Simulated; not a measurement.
# SrAg, a composed functional: a self-consistent calculation at fixed positions

Program: an electronic-structure code (development build), plane waves with its own PAW datasets. The cell is a known structure type with other elements put in, at an estimated volume, with no exact symmetry. It was generated, and needn't be a real material.

## Input

Lengths are in Å, energies in eV and positions fractional. Keys for the starting density, mixing and convergence are left out.

```yaml
crystal:
  lattice:
    - [3.73887879, -0.02267696, -0.02255973]
    - [-0.02267696, 3.86852211, 0.0663386]
    - [-0.02255973, 0.0663386, 3.76239338]
  atoms:
    - { symbol: Sr, position: [0.993389, 0.996329, 0.017503] }
    - { symbol: Ag, position: [0.519405, 0.505336, 0.520563] }
kpoints:
  mp_grid: { grid: [5, 5, 5], shift: [0.0, 0.0, 0.5] }
magnetization:
  spin_polarized: false
scf:
  occupations: { method: fermi_dirac, width: 0.0111 }
  lower_state_search: "off"
hamiltonian:
  pseudopotentials: { kind: paw }
  xc: { exchange: { rpw86: 0.83, slater: 0.17 }, correlation: lyp }
basis:
  ecutwfc: 420
```

## Result

- Free energy: -11145.1595 eV per cell, -5572.5797 eV per atom (its zero depends on the PAW datasets)
- Energy extrapolated to zero smearing: -11145.1587 eV per cell
- Valence electrons: 29
- k-points at the start of the run: 63
- Spin: not polarised

Electrons near each atom are the smooth valence density's integral over a sphere (radii in Å: Sr 1.40, Ag 1.40). The spheres may overlap, only waves up to 11 Å⁻¹ are summed, and the values aren't ionic charges.

| Atom | Electrons |
|---|---|
| Sr 1 | 8.09 |
| Ag 2 | 18.10 |

Long-wave Fourier components of the smooth valence density, as its integral over the cell times exp(-iG·r), in electrons:

| h k l | d, Å | Re | Im |
|---|---|---|---|
| 0 1 0 | 3.867 | -8.78 | 0.63 |
| 0 0 1 | 3.760 | -8.68 | 1.24 |
| 1 0 0 | 3.739 | -8.65 | 2.01 |
| 0 1 1 | 2.744 | 15.7 | -2.26 |
| 1 -1 0 | 2.703 | 15.6 | -0.95 |
| 1 1 0 | 2.672 | 15.3 | -1.53 |
| 1 0 -1 | 2.667 | 15.4 | 0.68 |
| 0 1 -1 | 2.650 | 15.2 | 1.61 |
| 1 0 1 | 2.636 | 14.9 | -3.09 |
| 1 -1 -1 | 2.230 | -6.51 | 0.00 |
| 1 1 1 | 2.194 | -6.05 | 2.49 |
| 1 1 -1 | 2.162 | -6.39 | 0.73 |
| 1 -1 1 | 2.162 | -6.14 | 1.72 |
| 0 2 0 | 1.933 | 9.99 | -0.44 |

This state isn't known to be the ground state.
